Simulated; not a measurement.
# HgSnCu2S4, r2SCAN +U: a self-consistent calculation at fixed positions

Program: an electronic-structure code (development build), plane waves with its own PAW datasets. The cell is strained, with displaced atoms. It was generated, and needn't be a real material.

## Input

Lengths are in Å, energies in eV and positions fractional. Keys for the starting density, mixing and convergence are left out.

```yaml
crystal:
  lattice:
    - [0.005764, 5.650207, 0.000801]
    - [5.617995, 0.005764, 0.010959]
    - [2.801215, 2.827206, -5.526638]
  atoms:
    - { symbol: Hg, position: [0.997557, 0.002046, 0.99685] }
    - { symbol: Sn, position: [0.497279, 0.496128, 0.005615] }
    - { symbol: Cu, position: [0.242372, 0.752268, 0.497288] }
    - { symbol: Cu, position: [0.74701, 0.245206, 0.505264] }
    - { symbol: S, position: [0.603308, 0.604119, 0.276542] }
    - { symbol: S, position: [0.397586, 0.876092, 0.727478] }
    - { symbol: S, position: [0.116802, 0.123231, 0.27155] }
    - { symbol: S, position: [0.873801, 0.399513, 0.734704] }
kpoints:
  mp_grid: { grid: [4, 4, 3], shift: [0.5, 0.5, 0.0] }
magnetization:
  spin_polarized: true
scf:
  occupations: { method: cold, width: 0.0475 }
hamiltonian:
  pseudopotentials: { kind: paw }
  xc: r2scan
  hubbard:
    projectors: all-electron-ortho-atomic
    sites: [{ species: Cu, l: d, u: 7.76, j: 0.84 }]
basis:
  ecutwfc: 500
```

## Result

- Free energy: -36754.2564 eV per cell, -4594.2821 eV per atom (its zero depends on the PAW datasets)
- Energy extrapolated to zero smearing: -36754.2564 eV per cell
- Valence electrons: 96
- k-points at the start of the run: 24
- Spin: collinear, with every site's spin moment under 0.01 μB

Electrons near each atom are the smooth valence density's integral over a sphere (radii in Å: Hg 1.40, Sn 1.40, Cu 1.40, S 1.32). The spheres may overlap, only waves up to 11 Å⁻¹ are summed, and the values aren't ionic charges.

| Atom | Electrons |
|---|---|
| Hg 1 | 18.56 |
| Sn 2 | 12.27 |
| Cu 3 | 18.60 |
| Cu 4 | 18.60 |
| S 5 | 5.39 |
| S 6 | 5.38 |
| S 7 | 5.41 |
| S 8 | 5.42 |

Long-wave Fourier components of the smooth valence density, as its integral over the cell times exp(-iG·r), in electrons:

| h k l | d, Å | Re | Im |
|---|---|---|---|
| 0 0 1 | 5.532 | -8.82 | 0.26 |
| 1 0 0 | 5.033 | 5.40 | 0.29 |
| 1 0 1 | 5.032 | 3.75 | 0.58 |
| 0 1 0 | 5.017 | 5.56 | -0.37 |
| 0 1 1 | 5.002 | 4.83 | -0.09 |
| 1 1 1 | 3.988 | -7.62 | -1.01 |
| 1 -1 0 | 3.980 | -7.55 | -0.40 |
| 1 1 0 | 3.240 | 52.1 | -10.1 |
| 1 -1 1 | 3.235 | 51.9 | -10.9 |
| 1 1 2 | 3.231 | 52.2 | 12.8 |
| 1 -1 -1 | 3.227 | 51.5 | 12.9 |
| 1 0 -1 | 3.089 | 5.64 | -0.33 |
| 0 1 -1 | 3.089 | 3.78 | -1.00 |
| 1 0 2 | 3.088 | 6.69 | 1.12 |

This state isn't known to be the ground state.
